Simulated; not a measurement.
# CrSrS2, PBEsol: a self-consistent calculation at fixed positions

Program: an electronic-structure code (development build), plane waves with its own PAW datasets. The cell is a known structure type with other elements put in, then strained and with its atoms displaced. It was generated, and needn't be a real material.

## Input

Lengths are in Å, energies in eV and positions fractional. Keys for the starting density, mixing and convergence are left out.

```yaml
crystal:
  lattice:
    - [-0.053104, -1.962804, 3.367623]
    - [0.894601, -3.587084, 0.031797]
    - [7.088368, 0.08597, -0.068689]
  atoms:
    - { symbol: Cr, position: [0.997792, 0.971174, 0.005096] }
    - { symbol: Sr, position: [0.536185, 0.945394, 0.489161] }
    - { symbol: S, position: [0.230407, 0.527989, 0.805424] }
    - { symbol: S, position: [0.78221, 0.487049, 0.232458] }
kpoints:
  mp_grid: { grid: [5, 6, 3], shift: [0.0, 0.5, 0.5] }
magnetization:
  spin_polarized: false
scf:
  occupations: { method: fermi_dirac, width: 0.0823 }
  lower_state_search: "off"
hamiltonian:
  pseudopotentials: { kind: paw }
  xc: pbesol
basis:
  ecutwfc: 420
```

## Result

- Free energy: -8613.8104 eV per cell, -2153.4526 eV per atom (its zero depends on the PAW datasets)
- Energy extrapolated to zero smearing: -8613.7194 eV per cell
- Valence electrons: 36
- k-points at the start of the run: 45
- Spin: not polarised

Electrons near each atom are the smooth valence density's integral over a sphere (radii in Å: Cr 1.40, Sr 1.40, S 1.32). The spheres may overlap, only waves up to 11 Å⁻¹ are summed, and the values aren't ionic charges.

| Atom | Electrons |
|---|---|
| Cr 1 | 13.03 |
| Sr 2 | 8.15 |
| S 3 | 5.33 |
| S 4 | 5.37 |

Long-wave Fourier components of the smooth valence density, as its integral over the cell times exp(-iG·r), in electrons:

| h k l | d, Å | Re | Im |
|---|---|---|---|
| 0 0 1 | 6.802 | 6.86 | -1.26 |
| 0 0 2 | 3.401 | 9.61 | 1.52 |
| 1 0 0 | 3.345 | 5.92 | 1.31 |
| 1 1 0 | 3.246 | 4.37 | 1.32 |
| 1 0 -1 | 3.222 | 9.08 | -1.48 |
| 0 1 1 | 3.166 | 3.02 | -0.17 |
| 1 1 1 | 3.094 | 8.79 | 3.61 |
| 0 1 0 | 3.088 | 8.40 | 3.63 |
| 1 0 1 | 2.821 | 17.8 | -1.57 |
| 1 1 -1 | 2.789 | 17.3 | 2.38 |
| 0 1 2 | 2.693 | 15.5 | 1.88 |
| 1 0 -2 | 2.613 | 2.64 | 1.54 |
| 0 1 -1 | 2.555 | 4.26 | 0.71 |
| 1 1 2 | 2.521 | 3.27 | 0.69 |

This state isn't known to be the ground state.
